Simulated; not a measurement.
# DyCo3, a composed functional: a self-consistent calculation at fixed positions

Program: an electronic-structure code (development build), plane waves with its own PAW datasets. The cell is a known structure type with other elements put in, at an estimated volume. It was generated, and needn't be a real material.

## Input

Lengths are in Å, energies in eV and positions fractional. Keys for the starting density, mixing and convergence are left out.

```yaml
crystal:
  lattice:
    - [3.93249387, 0.0, 0.0]
    - [0.0, 3.93249387, 0.0]
    - [0.0, 0.0, 3.93249387]
  atoms:
    - { symbol: Dy, position: [0.0, 0.0, 0.0] }
    - { symbol: Co, position: [0.0, 0.5, 0.5] }
    - { symbol: Co, position: [0.5, 0.0, 0.5] }
    - { symbol: Co, position: [0.5, 0.5, 0.0] }
kpoints:
  mp_grid: { grid: [5, 5, 5], shift: [0.0, 0.0, 0.0] }
magnetization:
  spin_polarized: false
scf:
  occupations: { method: gaussian, width: 0.2327 }
  lower_state_search: "off"
hamiltonian:
  pseudopotentials: { kind: paw }
  xc:
    exchange: { pbe: { weight: 1.0, kappa: 1.027, mu: 0.1416 } }
    correlation: lda
basis:
  ecutwfc: 420
```

## Result

- Free energy: -25957.8627 eV per cell, -6489.4657 eV per atom (its zero depends on the PAW datasets)
- Energy extrapolated to zero smearing: -25957.4449 eV per cell
- Valence electrons: 71
- k-points at the start of the run: 10
- Spin: not polarised

Electrons near each atom are the smooth valence density's integral over a sphere (radii in Å: Dy 1.40, Co 1.39). The spheres may overlap, only waves up to 11 Å⁻¹ are summed, and the values aren't ionic charges.

| Atom | Electrons |
|---|---|
| Dy 1 | 18.16 |
| Co 2 | 16.48 |
| Co 3 | 16.48 |
| Co 4 | 16.48 |

Long-wave Fourier components of the smooth valence density, as its integral over the cell times exp(-iG·r), in electrons:

| h k l | d, Å | Re | Im |
|---|---|---|---|
| 0 0 1 | 3.933 | 0.80 | 0.00 |
| 0 1 0 | 3.933 | 0.80 | 0.00 |
| 1 0 0 | 3.933 | 0.80 | 0.00 |
| 0 1 1 | 2.781 | -0.15 | 0.00 |
| 0 1 -1 | 2.781 | -0.15 | 0.00 |
| 1 0 1 | 2.781 | -0.15 | 0.00 |
| 1 0 -1 | 2.781 | -0.15 | 0.00 |
| 1 1 0 | 2.781 | -0.15 | 0.00 |
| 1 -1 0 | 2.781 | -0.15 | 0.00 |
| 1 1 1 | 2.270 | 41.7 | 0.00 |
| 1 1 -1 | 2.270 | 41.7 | 0.00 |
| 1 -1 1 | 2.270 | 41.7 | 0.00 |
| 1 -1 -1 | 2.270 | 41.7 | 0.00 |
| 0 0 2 | 1.966 | 36.7 | 0.00 |

This state isn't known to be the ground state.
